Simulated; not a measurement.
# Tm4Ni4Sb4, PBE: a self-consistent calculation at fixed positions

Program: an electronic-structure code (development build), plane waves with its own PAW datasets. The cell is strained, with displaced atoms. It was generated, and needn't be a real material.

## Input

Lengths are in Å, energies in eV and positions fractional. Keys for the starting density, mixing and convergence are left out.

```yaml
crystal:
  lattice:
    - [-6.138347, -0.049925, 0.066218]
    - [-0.066218, -0.036559, 6.144998]
    - [3.08599, 6.010034, 3.00283]
  atoms:
    - { symbol: Tm, position: [0.740835, 0.236675, 0.499209] }
    - { symbol: Tm, position: [0.230427, 0.74762, 0.504792] }
    - { symbol: Tm, position: [0.996116, 0.512484, 0.003704] }
    - { symbol: Tm, position: [0.507701, 0.003992, 0.993267] }
    - { symbol: Ni, position: [0.897204, 0.111504, 0.263208] }
    - { symbol: Ni, position: [0.371377, 0.641426, 0.222589] }
    - { symbol: Ni, position: [0.603622, 0.907265, 0.728256] }
    - { symbol: Ni, position: [0.130081, 0.361188, 0.738505] }
    - { symbol: Sb, position: [0.001866, 0.984605, 0.979396] }
    - { symbol: Sb, position: [0.523733, 0.491717, 0.003363] }
    - { symbol: Sb, position: [0.742913, 0.738548, 0.490683] }
    - { symbol: Sb, position: [0.259796, 0.264968, 0.48728] }
kpoints:
  mp_grid: { grid: [4, 4, 3], shift: [0.0, 0.0, 0.5] }
magnetization:
  spin_polarized: false
scf:
  occupations: { method: fermi_dirac }
  lower_state_search: "off"
hamiltonian:
  pseudopotentials: { kind: paw }
  xc: pbe
basis:
  ecutwfc: 420
```

## Result

- Free energy: -100948.4201 eV per cell, -8412.3683 eV per atom (its zero depends on the PAW datasets)
- Energy extrapolated to zero smearing: -100947.5711 eV per cell
- Valence electrons: 224
- k-points at the start of the run: 26
- Spin: not polarised

Electrons near each atom are the smooth valence density's integral over a sphere (radii in Å: Tm 1.40, Ni 1.38, Sb 1.40). The spheres may overlap, only waves up to 11 Å⁻¹ are summed, and the values aren't ionic charges.

| Atom | Electrons |
|---|---|
| Tm 1 | 21.22 |
| Tm 2 | 21.18 |
| Tm 3 | 21.13 |
| Tm 4 | 21.20 |
| Ni 5 | 17.97 |
| Ni 6 | 18.06 |
| Ni 7 | 18.10 |
| Ni 8 | 17.94 |
| Sb 9 | 13.43 |
| Sb 10 | 13.38 |
| Sb 11 | 13.38 |
| Sb 12 | 13.47 |

Long-wave Fourier components of the smooth valence density, as its integral over the cell times exp(-iG·r), in electrons:

| h k l | d, Å | Re | Im |
|---|---|---|---|
| 0 0 1 | 6.002 | -2.07 | 0.62 |
| 1 0 -1 | 5.500 | -2.70 | 2.56 |
| 0 1 0 | 5.495 | 4.70 | 0.33 |
| 0 1 1 | 5.443 | 1.20 | 8.33 |
| 1 0 0 | 5.428 | 0.08 | -0.72 |
| 1 1 0 | 4.389 | -0.18 | 6.04 |
| 1 -1 -1 | 4.296 | -0.87 | 0.75 |
| 1 1 -1 | 3.577 | -21.8 | 52.4 |
| 1 1 1 | 3.510 | -26.4 | -58.7 |
| 1 -1 -2 | 3.499 | -35.8 | -68.4 |
| 1 -1 0 | 3.488 | -30.2 | 51.2 |
| 1 0 -2 | 3.377 | 4.07 | -1.36 |
| 0 1 -1 | 3.371 | -7.11 | 0.35 |
| 0 1 2 | 3.335 | 1.75 | 11.2 |

This state isn't known to be the ground state.
